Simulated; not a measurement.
# B2N3Ce3Ni2, PBE: a self-consistent calculation at fixed positions

Program: an electronic-structure code (development build), plane waves with its own PAW datasets. The cell is a slab in vacuum. It was generated, and needn't be a real material.

## Input

Lengths are in Å, energies in eV and positions fractional. Keys for the starting density, mixing and convergence are left out.

```yaml
crystal:
  lattice:
    - [3.658312, 0.0, 0.0]
    - [2.143863, -11.474891, 0.0]
    - [0.0, 0.0, 15.179903]
  atoms:
    - { symbol: B, position: [0.15686, 0.678811, 0.128199] }
    - { symbol: B, position: [0.832497, 0.454709, 0.099681] }
    - { symbol: "N", position: [0.06736, 0.8246, 0.082739] }
    - { symbol: "N", position: [0.895902, 0.31185, 0.161465] }
    - { symbol: Ce, position: [0.392262, 0.270567, 0.042659] }
    - { symbol: Ce, position: [0.499201, 0.864126, 0.194149] }
    - { symbol: "N", position: [0.448927, 0.080222, 0.125223] }
    - { symbol: Ce, position: [0.95494, 0.021676, 0.021574] }
    - { symbol: Ni, position: [0.220114, 0.541777, 0.063499] }
    - { symbol: Ni, position: [0.692517, 0.628238, 0.176134] }
kpoints:
  mp_grid: { grid: [5, 2, 1], shift: [0.0, 0.0, 0.0] }
magnetization:
  spin_polarized: false
scf:
  occupations: { method: fermi_dirac, width: 0.0278 }
  lower_state_search: "off"
hamiltonian:
  pseudopotentials: { kind: paw }
  xc: pbe
basis:
  ecutwfc: 420
```

## Result

- Free energy: -32865.4501 eV per cell, -3286.5450 eV per atom (its zero depends on the PAW datasets)
- Energy extrapolated to zero smearing: -32865.4182 eV per cell
- Valence electrons: 93
- k-points at the start of the run: 6
- Spin: not polarised

Electrons near each atom are the smooth valence density's integral over a sphere (radii in Å: B 1.15, N 1.02, Ce 1.40, Ni 1.38). The spheres may overlap, only waves up to 11 Å⁻¹ are summed, and the values aren't ionic charges.

| Atom | Electrons |
|---|---|
| B 1 | 2.93 |
| B 2 | 2.57 |
| N 3 | 4.68 |
| N 4 | 4.43 |
| Ce 5 | 9.34 |
| Ce 6 | 9.36 |
| N 7 | 4.58 |
| Ce 8 | 9.40 |
| Ni 9 | 17.79 |
| Ni 10 | 17.66 |

Long-wave Fourier components of the smooth valence density, as its integral over the cell times exp(-iG·r), in electrons:

| h k l | d, Å | Re | Im |
|---|---|---|---|
| 0 0 1 | 15.180 | 65.5 | -52.3 |
| 0 1 0 | 11.475 | -11.9 | 12.2 |
| 0 1 1 | 9.154 | 6.95 | 11.5 |
| 0 1 -1 | 9.154 | -23.6 | -7.75 |
| 0 0 2 | 7.590 | 13.3 | -59.0 |
| 0 1 2 | 6.330 | 11.5 | -1.05 |
| 0 1 -2 | 6.330 | -11.3 | -28.6 |
| 0 2 0 | 5.737 | 9.10 | -14.1 |
| 0 2 1 | 5.367 | 2.31 | -10.7 |
| 0 2 -1 | 5.367 | 19.2 | -10.1 |
| 0 0 3 | 5.060 | -14.0 | -29.2 |
| 0 1 3 | 4.630 | 3.01 | -6.52 |
| 0 1 -3 | 4.630 | 11.4 | -27.2 |
| 0 2 2 | 4.577 | 1.02 | -5.83 |

This state isn't known to be the ground state.
